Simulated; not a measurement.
# As6Ti8, a composed functional: a self-consistent calculation at fixed positions

Program: an electronic-structure code (development build), plane waves with its own PAW datasets. The cell is a known structure type with other elements put in, then strained and with its atoms displaced. It was generated, and needn't be a real material.

## Input

Lengths are in Å, energies in eV and positions fractional. Keys for the starting density, mixing and convergence are left out.

```yaml
crystal:
  lattice:
    - [-3.806474, 3.83217, 3.819826]
    - [3.782507, -3.843925, 3.807614]
    - [3.771396, 3.808847, -3.83158]
  atoms:
    - { symbol: As, position: [0.253054, 0.592169, 0.383234] }
    - { symbol: As, position: [0.362384, 0.25857, 0.602608] }
    - { symbol: As, position: [0.748542, 0.90886, 0.165243] }
    - { symbol: As, position: [0.099649, 0.732507, 0.823845] }
    - { symbol: As, position: [0.603556, 0.321539, 0.226585] }
    - { symbol: As, position: [0.882604, 0.110798, 0.735562] }
    - { symbol: Ti, position: [0.115815, 0.092969, 0.08223] }
    - { symbol: Ti, position: [0.880549, 0.49403, 0.003118] }
    - { symbol: Ti, position: [0.521734, 0.9999, 0.348042] }
    - { symbol: Ti, position: [0.022958, 0.891767, 0.557648] }
    - { symbol: Ti, position: [0.342002, 0.495157, 0.989319] }
    - { symbol: Ti, position: [0.648867, 0.641366, 0.647494] }
    - { symbol: Ti, position: [0.016447, 0.310802, 0.454192] }
    - { symbol: Ti, position: [0.539035, 0.045978, 0.873062] }
kpoints:
  mp_grid: { grid: [4, 4, 4], shift: [0.5, 0.0, 0.0] }
magnetization:
  spin_polarized: false
scf:
  occupations: { method: methfessel_paxton, width: 0.2599 }
  lower_state_search: "off"
hamiltonian:
  pseudopotentials: { kind: paw }
  xc: { exchange: { slater: 0.87, b88: 0.13 }, correlation: lda }
basis:
  ecutwfc: 420
```

## Result

- Free energy: -48435.5775 eV per cell, -3459.6841 eV per atom (its zero depends on the PAW datasets)
- Energy extrapolated to zero smearing: -48435.5790 eV per cell
- Valence electrons: 186
- k-points at the start of the run: 32
- Spin: not polarised

Electrons near each atom are the smooth valence density's integral over a sphere (radii in Å: As 1.40, Ti 1.40). The spheres may overlap, only waves up to 11 Å⁻¹ are summed, and the values aren't ionic charges.

| Atom | Electrons |
|---|---|
| As 1 | 14.51 |
| As 2 | 14.55 |
| As 3 | 14.70 |
| As 4 | 14.59 |
| As 5 | 14.58 |
| As 6 | 14.83 |
| Ti 7 | 11.29 |
| Ti 8 | 10.98 |
| Ti 9 | 11.22 |
| Ti 10 | 11.44 |
| Ti 11 | 11.01 |
| Ti 12 | 11.17 |
| Ti 13 | 11.61 |
| Ti 14 | 11.29 |

Long-wave Fourier components of the smooth valence density, as its integral over the cell times exp(-iG·r), in electrons:

| h k l | d, Å | Re | Im |
|---|---|---|---|
| 0 1 -1 | 5.407 | 8.15 | -0.21 |
| 1 -1 0 | 5.397 | 3.03 | 7.67 |
| 1 0 0 | 5.390 | 4.72 | 0.27 |
| 1 0 -1 | 5.384 | -3.68 | -5.16 |
| 0 1 0 | 5.350 | 8.04 | -10.3 |
| 0 0 1 | 5.347 | -1.96 | 2.88 |
| 1 -1 1 | 3.820 | 2.06 | 2.35 |
| 1 1 -1 | 3.814 | -1.68 | -4.24 |
| 1 -1 -1 | 3.777 | -16.6 | -13.7 |
| 2 -1 0 | 3.122 | 2.15 | 5.47 |
| 1 -2 1 | 3.122 | 0.19 | -21.7 |
| 2 0 -1 | 3.118 | 6.21 | -13.8 |
| 1 1 -2 | 3.115 | -3.36 | -14.0 |
| 0 2 -1 | 3.111 | -1.58 | 11.9 |

This state isn't known to be the ground state.
